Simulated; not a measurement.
# SO3, a composed functional: a self-consistent calculation at fixed positions

Program: an electronic-structure code (development build), plane waves with its own PAW datasets. The cell is a known structure type with other elements put in, then strained and with its atoms displaced. It was generated, and needn't be a real material.

## Input

Lengths are in Å, energies in eV and positions fractional. Keys for the starting density, mixing and convergence are left out.

```yaml
crystal:
  lattice:
    - [4.067386, 0.014656, 0.019014]
    - [0.014656, 3.831219, -0.011768]
    - [0.019014, -0.011768, 3.986827]
  atoms:
    - { symbol: S, position: [0.996271, 0.003323, 0.002505] }
    - { symbol: O, position: [0.500553, 0.009227, 0.976355] }
    - { symbol: O, position: [0.98259, 0.511547, 0.982874] }
    - { symbol: O, position: [0.992864, 0.003424, 0.489823] }
kpoints:
  mp_grid: { grid: [5, 5, 5], shift: [0.5, 0.0, 0.0] }
magnetization:
  spin_polarized: false
scf:
  occupations: { method: gaussian, width: 0.0271 }
  lower_state_search: "off"
hamiltonian:
  pseudopotentials: { kind: paw }
  xc: { exchange: rpbe, correlation: lda }
basis:
  ecutwfc: 420
```

## Result

- Free energy: -2642.9670 eV per cell, -660.7418 eV per atom (its zero depends on the PAW datasets)
- Energy extrapolated to zero smearing: -2642.9655 eV per cell
- Valence electrons: 24
- k-points at the start of the run: 63
- Spin: not polarised

Electrons near each atom are the smooth valence density's integral over a sphere (radii in Å: S 1.32, O 0.95). The spheres may overlap, only waves up to 11 Å⁻¹ are summed, and the values aren't ionic charges.

| Atom | Electrons |
|---|---|
| S 1 | 5.28 |
| O 2 | 5.36 |
| O 3 | 5.47 |
| O 4 | 5.40 |

Long-wave Fourier components of the smooth valence density, as its integral over the cell times exp(-iG·r), in electrons:

| h k l | d, Å | Re | Im |
|---|---|---|---|
| 1 0 0 | 4.067 | 8.30 | 0.88 |
| 0 0 1 | 3.987 | 8.14 | 0.91 |
| 0 1 0 | 3.831 | 8.00 | -0.10 |
| 1 0 1 | 2.861 | -2.21 | -0.16 |
| 1 0 -1 | 2.834 | -2.14 | 0.81 |
| 1 1 0 | 2.799 | -2.20 | 0.19 |
| 1 -1 0 | 2.778 | -2.15 | -0.63 |
| 0 1 -1 | 2.771 | -2.23 | 0.25 |
| 0 1 1 | 2.754 | -2.24 | -0.03 |
| 1 1 1 | 2.293 | -9.07 | -1.13 |
| 1 -1 1 | 2.291 | -8.88 | -2.11 |
| 1 1 -1 | 2.289 | -9.03 | 1.13 |
| 1 -1 -1 | 2.268 | -9.02 | 0.13 |
| 2 0 0 | 2.034 | 9.79 | 0.92 |

This state isn't known to be the ground state.
